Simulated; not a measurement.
# P4, PBE: a self-consistent calculation at fixed positions

Program: an electronic-structure code (development build), plane waves with its own PAW datasets. The cell matches entry 9008572 of the Crystallography Open Database, at 0.979 times its volume per atom.

## Input

Lengths are in Å, energies in eV and positions fractional. Keys for the starting density, mixing and convergence are left out.

```yaml
crystal:
  lattice:
    - [-1.64350507, 0.0, 5.21353573]
    - [0.0, -4.34957838, 0.0]
    - [1.64350507, 0.0, 5.21353573]
  atoms:
    - { symbol: P, position: [0.098, 0.91, 0.098] }
    - { symbol: P, position: [0.598, 0.59, 0.598] }
    - { symbol: P, position: [0.902, 0.09, 0.902] }
    - { symbol: P, position: [0.402, 0.41, 0.402] }
kpoints:
  mp_grid: { grid: [6, 4, 6], shift: [0.0, 0.0, 0.0] }
magnetization:
  spin_polarized: false
scf:
  occupations: { method: gaussian, width: 0.0237 }
  lower_state_search: "off"
hamiltonian:
  pseudopotentials: { kind: paw }
  xc: pbe
basis:
  ecutwfc: 420
```

## Result

- Free energy: -3022.4511 eV per cell, -755.6128 eV per atom (its zero depends on the PAW datasets)
- Energy extrapolated to zero smearing: -3022.4511 eV per cell
- Valence electrons: 20
- k-points at the start of the run: 39
- Spin: not polarised

Electrons near each atom are the smooth valence density's integral over a sphere (radii in Å: P 1.39). The spheres may overlap, only waves up to 11 Å⁻¹ are summed, and the values aren't ionic charges.

| Atom | Electrons |
|---|---|
| P 1 | 4.92 |
| P 2 | 4.92 |
| P 3 | 4.92 |
| P 4 | 4.92 |

Long-wave Fourier components of the smooth valence density, as its integral over the cell times exp(-iG·r), in electrons:

| h k l | d, Å | Re | Im |
|---|---|---|---|
| 1 0 1 | 5.213 | 4.59 | 0.00 |
| 1 1 1 | 3.340 | 4.27 | 0.00 |
| 1 -1 1 | 3.340 | -4.27 | 0.00 |
| 2 0 2 | 2.607 | -3.69 | 0.00 |
| 0 1 1 | 2.543 | 3.24 | 0.00 |
| 0 1 -1 | 2.543 | 3.24 | 0.00 |
| 1 1 0 | 2.543 | 3.24 | 0.00 |
| 1 -1 0 | 2.543 | 3.24 | 0.00 |
| 2 1 2 | 2.236 | 1.14 | 0.00 |
| 2 -1 2 | 2.236 | -1.14 | 0.00 |
| 0 2 0 | 2.175 | 0.96 | 0.00 |
| 1 1 2 | 2.093 | -0.47 | 0.00 |
| 1 -1 2 | 2.093 | -0.47 | 0.00 |
| 2 1 1 | 2.093 | -0.47 | 0.00 |

This state isn't known to be the ground state.
